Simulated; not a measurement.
# Co4Sc4O8, PBE: a self-consistent calculation at fixed positions

Program: an electronic-structure code (development build), plane waves with its own PAW datasets. The cell is a known structure type with other elements put in, at an estimated volume. It was generated, and needn't be a real material.

## Input

Lengths are in Å, energies in eV and positions fractional. Keys for the starting density, mixing and convergence are left out.

```yaml
crystal:
  lattice:
    - [6.44239758, 0.0, 0.0]
    - [-1.6105999, 2.78964258, 0.0]
    - [0.0, 0.0, 11.42637847]
  atoms:
    - { symbol: Co, position: [0.16665, 0.6667, 0.25] }
    - { symbol: Co, position: [0.66665, 0.6667, 0.25] }
    - { symbol: Co, position: [0.3333, 0.3333, 0.75] }
    - { symbol: Co, position: [0.8333, 0.3333, 0.75] }
    - { symbol: Sc, position: [0.0, 0.0, 0.0] }
    - { symbol: Sc, position: [0.5, 0.0, 0.0] }
    - { symbol: Sc, position: [0.0, 0.0, 0.5] }
    - { symbol: Sc, position: [0.5, 0.0, 0.5] }
    - { symbol: O, position: [0.16665, 0.6667, 0.08941] }
    - { symbol: O, position: [0.66665, 0.6667, 0.08941] }
    - { symbol: O, position: [0.3333, 0.3333, 0.58941] }
    - { symbol: O, position: [0.8333, 0.3333, 0.58941] }
    - { symbol: O, position: [0.16665, 0.6667, 0.41059] }
    - { symbol: O, position: [0.66665, 0.6667, 0.41059] }
    - { symbol: O, position: [0.33335, 0.3334, 0.91059] }
    - { symbol: O, position: [0.83335, 0.3334, 0.91059] }
kpoints:
  mp_grid: { grid: [3, 6, 2], shift: [0.5, 0.0, 0.0] }
magnetization:
  spin_polarized: true
scf:
  occupations: { method: gaussian, width: 0.1356 }
hamiltonian:
  pseudopotentials: { kind: paw }
  xc: pbe
total_charge: -1
basis:
  ecutwfc: 420
```

## Result

- Free energy: -33591.2946 eV per cell, -2099.4559 eV per atom (its zero depends on the PAW datasets)
- Energy extrapolated to zero smearing: -33591.2234 eV per cell
- Valence electrons: 161
- k-points at the start of the run: 20
- Spin: collinear
- Total spin moment of the cell: about 7.0 μB

Electrons near each atom are the smooth valence density's integral over a sphere (radii in Å: Co 1.39, Sc 1.40, O 0.95). The spheres may overlap, only waves up to 11 Å⁻¹ are summed, and the values aren't ionic charges. The spin moments are the program's own, from other spheres that don't overlap.

| Atom | Electrons | Spin moment, μB |
|---|---|---|
| Co 1 | 16.92 | 1.62 |
| Co 2 | 16.92 | 1.62 |
| Co 3 | 16.92 | 1.62 |
| Co 4 | 16.92 | 1.62 |
| Sc 5 | 10.03 | -0.02 |
| Sc 6 | 10.03 | -0.02 |
| Sc 7 | 10.03 | -0.02 |
| Sc 8 | 10.03 | -0.02 |
| O 9 | 5.80 | 0.03 |
| O 10 | 5.80 | 0.03 |
| O 11 | 5.79 | 0.03 |
| O 12 | 5.79 | 0.03 |
| O 13 | 5.80 | 0.02 |
| O 14 | 5.80 | 0.02 |
| O 15 | 5.80 | 0.02 |
| O 16 | 5.80 | 0.02 |

Long-wave Fourier components of the smooth valence density, as its integral over the cell times exp(-iG·r), in electrons:

| h k l | d, Å | Re | Im |
|---|---|---|---|
| 0 0 2 | 5.713 | -6.29 | 0.00 |
| 0 0 4 | 2.857 | 52.0 | 0.01 |
| 0 1 0 | 2.790 | -17.5 | 0.00 |
| 2 -1 0 | 2.790 | -17.6 | -0.01 |
| 2 0 0 | 2.790 | -17.5 | -0.01 |
| 0 1 1 | 2.710 | 56.4 | -0.01 |
| 0 1 -1 | 2.710 | -56.4 | -0.01 |
| 2 -1 1 | 2.710 | 56.4 | 0.01 |
| 2 -1 -1 | 2.710 | -56.4 | -0.03 |
| 2 0 1 | 2.710 | -56.4 | 0.00 |
| 2 0 -1 | 2.710 | 56.4 | 0.03 |
| 0 1 2 | 2.507 | 37.1 | 0.02 |
| 0 1 -2 | 2.507 | 37.1 | -0.02 |
| 2 -1 2 | 2.507 | 37.1 | 0.03 |

This state isn't known to be the ground state.
